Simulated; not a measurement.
# B2HgS4, r2SCANh: a self-consistent calculation at fixed positions

Program: an electronic-structure code (development build), plane waves with its own PAW datasets. The cell is a known structure type with other elements put in, then strained and with its atoms displaced. It was generated, and needn't be a real material.

## Input

Lengths are in Å, energies in eV and positions fractional. Keys for the starting density, mixing and convergence are left out.

```yaml
crystal:
  lattice:
    - [-0.015505, 5.356576, 0.036751]
    - [5.31221, -0.015505, -0.010433]
    - [2.658105, 2.636182, -4.99202]
  atoms:
    - { symbol: B, position: [0.518099, 0.510824, 0.001637] }
    - { symbol: Hg, position: [0.990042, 0.998045, 0.040934] }
    - { symbol: B, position: [0.778928, 0.320885, 0.444095] }
    - { symbol: S, position: [0.388972, 0.355416, 0.722263] }
    - { symbol: S, position: [0.672977, 0.158825, 0.225258] }
    - { symbol: S, position: [0.881884, 0.847064, 0.723631] }
    - { symbol: S, position: [0.177393, 0.622584, 0.270675] }
kpoints:
  mp_grid: { grid: [2, 2, 2], shift: [0, 0, 0] }
magnetization:
  spin_polarized: false
scf:
  occupations: { method: fermi_dirac, width: 0.0167 }
hamiltonian:
  pseudopotentials: { kind: paw }
  xc: r2scanh
basis:
  ecutwfc: 500
```

## Result

The hybrid ran on the mesh above. Its free energy and density were then corrected to a 4×4×4 mesh, by adding the change that an r2SCAN run showed between the two meshes.

- Free energy: -17758.9646 eV per cell, -2536.9949 eV per atom (its zero depends on the PAW datasets)
- Valence electrons: 50
- k-points at the start of the run: 8
- Spin: not polarised

Electrons near each atom are the smooth valence density's integral over a sphere (radii in Å: B 1.15, Hg 1.40, S 1.32). The spheres may overlap, only waves up to 11 Å⁻¹ are summed, and the values aren't ionic charges.

| Atom | Electrons |
|---|---|
| B 1 | 2.24 |
| Hg 2 | 19.12 |
| B 3 | 2.25 |
| S 4 | 5.31 |
| S 5 | 5.74 |
| S 6 | 5.18 |
| S 7 | 5.25 |

Long-wave Fourier components of the smooth valence density, as its integral over the cell times exp(-iG·r), in electrons:

| h k l | d, Å | Re | Im |
|---|---|---|---|
| 0 0 1 | 5.005 | 14.6 | -4.77 |
| 1 0 0 | 4.750 | 14.3 | 3.29 |
| 0 1 1 | 4.700 | 13.9 | -2.20 |
| 1 0 1 | 4.696 | 13.5 | -3.73 |
| 0 1 0 | 4.685 | 12.4 | -1.84 |
| 1 -1 0 | 3.783 | 14.6 | 0.26 |
| 1 1 1 | 3.761 | 13.9 | -7.00 |
| 1 -1 -1 | 3.036 | 11.2 | -6.38 |
| 1 1 0 | 3.017 | 16.2 | 10.0 |
| 1 -1 1 | 3.000 | 15.6 | 7.97 |
| 1 1 2 | 2.997 | 13.8 | -14.9 |
| 1 0 -1 | 2.850 | 9.71 | 3.75 |
| 0 1 2 | 2.830 | 9.07 | -6.97 |
| 0 1 -1 | 2.821 | 12.0 | 3.07 |

This state isn't known to be the ground state.
